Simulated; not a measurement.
# Bi15SbCu16, r2SCAN: a self-consistent calculation at fixed positions

Program: an electronic-structure code (development build), plane waves with its own PAW datasets. The cell is a crystal's, with a point defect. It was generated, and needn't be a real material.

## Input

Lengths are in Å, energies in eV and positions fractional. Keys for the starting density, mixing and convergence are left out.

```yaml
crystal:
  lattice:
    - [6.400848, 3.71075, -0.056231]
    - [-4.127946, 7.180248, -0.054158]
    - [-0.044376, -0.120815, 12.703594]
  atoms:
    - { symbol: Bi, position: [0.172667, 0.256074, 0.120887] }
    - { symbol: Bi, position: [0.172368, 0.254862, 0.629414] }
    - { symbol: Sb, position: [0.132391, 0.721689, 0.112562] }
    - { symbol: Bi, position: [0.191615, 0.742127, 0.618194] }
    - { symbol: Bi, position: [0.647686, 0.005508, 0.12203] }
    - { symbol: Bi, position: [0.67398, 0.005911, 0.647801] }
    - { symbol: Bi, position: [0.666873, 0.497224, 0.132552] }
    - { symbol: Bi, position: [0.669698, 0.498907, 0.61625] }
    - { symbol: Bi, position: [0.337317, 0.471898, 0.387274] }
    - { symbol: Bi, position: [0.327259, 0.498441, 0.884354] }
    - { symbol: Bi, position: [0.368413, 0.991975, 0.378201] }
    - { symbol: Bi, position: [0.324349, 0.016006, 0.869763] }
    - { symbol: Bi, position: [0.844196, 0.268325, 0.368017] }
    - { symbol: Bi, position: [0.792067, 0.229322, 0.879137] }
    - { symbol: Bi, position: [0.87833, 0.732933, 0.389756] }
    - { symbol: Bi, position: [0.836321, 0.79277, 0.874431] }
    - { symbol: Cu, position: [0.970859, 0.997707, 0.997973] }
    - { symbol: Cu, position: [0.024355, 0.993463, 0.487363] }
    - { symbol: Cu, position: [0.028746, 0.499571, 0.997877] }
    - { symbol: Cu, position: [0.011396, 0.526974, 0.506834] }
    - { symbol: Cu, position: [0.522948, 0.739961, 0.995041] }
    - { symbol: Cu, position: [0.496504, 0.729952, 0.503025] }
    - { symbol: Cu, position: [0.516505, 0.271374, 0.003633] }
    - { symbol: Cu, position: [0.511313, 0.284718, 0.505965] }
    - { symbol: Cu, position: [0.034425, 0.006661, 0.239616] }
    - { symbol: Cu, position: [0.015553, 0.987044, 0.746477] }
    - { symbol: Cu, position: [0.995078, 0.506563, 0.248162] }
    - { symbol: Cu, position: [0.002641, 0.501094, 0.751281] }
    - { symbol: Cu, position: [0.489397, 0.745578, 0.269094] }
    - { symbol: Cu, position: [0.499489, 0.718715, 0.743193] }
    - { symbol: Cu, position: [0.488308, 0.232947, 0.255322] }
    - { symbol: Cu, position: [0.469457, 0.226574, 0.75409] }
kpoints:
  mp_grid: { grid: [3, 2, 2], shift: [0.5, 0.5, 0.5] }
magnetization:
  spin_polarized: false
scf:
  occupations: { method: fermi_dirac }
  lower_state_search: "off"
hamiltonian:
  pseudopotentials: { kind: paw }
  xc: r2scan
basis:
  ecutwfc: 500
```

## Result

- Free energy: -298752.4662 eV per cell, -9336.0146 eV per atom (its zero depends on the PAW datasets)
- Energy extrapolated to zero smearing: -298752.1499 eV per cell
- Valence electrons: 544
- k-points at the start of the run: 6
- Spin: not polarised

Electrons near each atom are the smooth valence density's integral over a sphere (radii in Å: Bi 1.40, Sb 1.40, Cu 1.40). The spheres may overlap, only waves up to 11 Å⁻¹ are summed, and the values aren't ionic charges.

| Atom | Electrons |
|---|---|
| Bi 1 | 12.78 |
| Bi 2 | 12.79 |
| Sb 3 | 13.02 |
| Bi 4 | 12.86 |
| Bi 5 | 12.76 |
| Bi 6 | 12.76 |
| Bi 7 | 12.77 |
| Bi 8 | 12.86 |
| Bi 9 | 12.83 |
| Bi 10 | 12.81 |
| Bi 11 | 12.85 |
| Bi 12 | 12.81 |
| Bi 13 | 12.76 |
| Bi 14 | 12.81 |
| Bi 15 | 12.88 |
| Bi 16 | 12.87 |
| Cu 17 | 18.42 |
| Cu 18 | 18.25 |
| Cu 19 | 18.46 |
| Cu 20 | 18.56 |
| Cu 21 | 18.24 |
| Cu 22 | 18.35 |
| Cu 23 | 18.47 |
| Cu 24 | 18.50 |
| Cu 25 | 18.19 |
| Cu 26 | 18.42 |
| Cu 27 | 18.42 |
| Cu 28 | 18.19 |
| Cu 29 | 18.22 |
| Cu 30 | 18.32 |
| Cu 31 | 18.38 |
| Cu 32 | 18.50 |

Long-wave Fourier components of the smooth valence density, as the integral over the cell of the density times exp(-iG·r), in electrons:

| h k l | d, Å | Re | Im |
|---|---|---|---|
| 0 0 1 | 12.702 | -1.21 | 3.57 |
| 0 1 0 | 8.282 | -10.7 | 1.15 |
| 1 0 0 | 7.398 | -2.20 | -10.7 |
| 0 1 -1 | 6.979 | 12.7 | -12.8 |
| 0 1 1 | 6.896 | 6.08 | -3.72 |
| 1 0 -1 | 6.436 | 4.13 | 13.6 |
| 0 0 2 | 6.351 | 5.44 | 2.08 |
| 1 0 1 | 6.351 | 3.87 | 5.60 |
| 1 1 0 | 5.527 | 2.45 | 16.5 |
| 1 -1 0 | 5.508 | 5.56 | -9.12 |
| 1 1 -1 | 5.106 | 2.81 | 12.6 |
| 0 1 -2 | 5.072 | -15.6 | 0.21 |
| 1 -1 -1 | 5.058 | 10.1 | 2.96 |
| 1 -1 1 | 5.048 | -6.07 | 19.1 |

This state isn't known to be the ground state.
